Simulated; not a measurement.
# Si2S2Hf2, r2SCAN: a self-consistent calculation at fixed positions

Program: an electronic-structure code (development build), plane waves with its own PAW datasets. The cell matches entry 1538432 of the Crystallography Open Database, at 0.997 times its volume per atom.

## Input

Lengths are in Å, energies in eV and positions fractional. Keys for the starting density, mixing and convergence are left out.

```yaml
crystal:
  lattice:
    - [3.516376, 0.0, 0.0]
    - [0.0, 3.516376, 0.0]
    - [0.0, 0.0, 7.991764]
  atoms:
    - { symbol: Si, position: [0.0, 0.0, 0.0] }
    - { symbol: Si, position: [0.5, 0.5, 0.0] }
    - { symbol: S, position: [0.0, 0.5, 0.615] }
    - { symbol: S, position: [0.5, 0.0, 0.385] }
    - { symbol: Hf, position: [0.0, 0.5, 0.269] }
    - { symbol: Hf, position: [0.5, 0.0, 0.731] }
kpoints:
  mp_grid: { grid: [5, 5, 3], shift: [0.5, 0.5, 0.0] }
magnetization:
  spin_polarized: false
scf:
  occupations: { method: gaussian, width: 0.0492 }
  lower_state_search: "off"
hamiltonian:
  pseudopotentials: { kind: paw }
  xc: r2scan
basis:
  ecutwfc: 500
```

## Result

- Free energy: -34563.3947 eV per cell, -5760.5658 eV per atom (its zero depends on the PAW datasets)
- Energy extrapolated to zero smearing: -34563.3918 eV per cell
- Valence electrons: 72
- k-points at the start of the run: 12
- Spin: not polarised

Electrons near each atom are the smooth valence density's integral over a sphere (radii in Å: Si 1.40, S 1.32, Hf 1.40). The spheres may overlap, only waves up to 11 Å⁻¹ are summed, and the values aren't ionic charges.

| Atom | Electrons |
|---|---|
| Si 1 | 3.72 |
| Si 2 | 3.72 |
| S 3 | 5.55 |
| S 4 | 5.55 |
| Hf 5 | 24.04 |
| Hf 6 | 24.04 |

Long-wave Fourier components of the smooth valence density, as its integral over the cell times exp(-iG·r), in electrons:

| h k l | d, Å | Re | Im |
|---|---|---|---|
| 0 0 1 | 7.992 | -7.02 | 0.00 |
| 0 0 2 | 3.996 | -34.5 | 0.00 |
| 0 1 1 | 3.219 | 0.00 | 32.2 |
| 0 1 -1 | 3.219 | 0.00 | -32.2 |
| 1 0 1 | 3.219 | 0.00 | -32.2 |
| 1 0 -1 | 3.219 | 0.00 | 32.2 |
| 0 0 3 | 2.664 | 14.7 | 0.00 |
| 0 1 2 | 2.640 | 0.00 | -3.29 |
| 0 1 -2 | 2.640 | 0.00 | 3.29 |
| 1 0 2 | 2.640 | 0.00 | 3.29 |
| 1 0 -2 | 2.640 | 0.00 | -3.29 |
| 1 1 0 | 2.486 | -32.7 | 0.00 |
| 1 -1 0 | 2.486 | -32.7 | 0.00 |
| 1 1 1 | 2.374 | 6.64 | 0.00 |

This state isn't known to be the ground state.
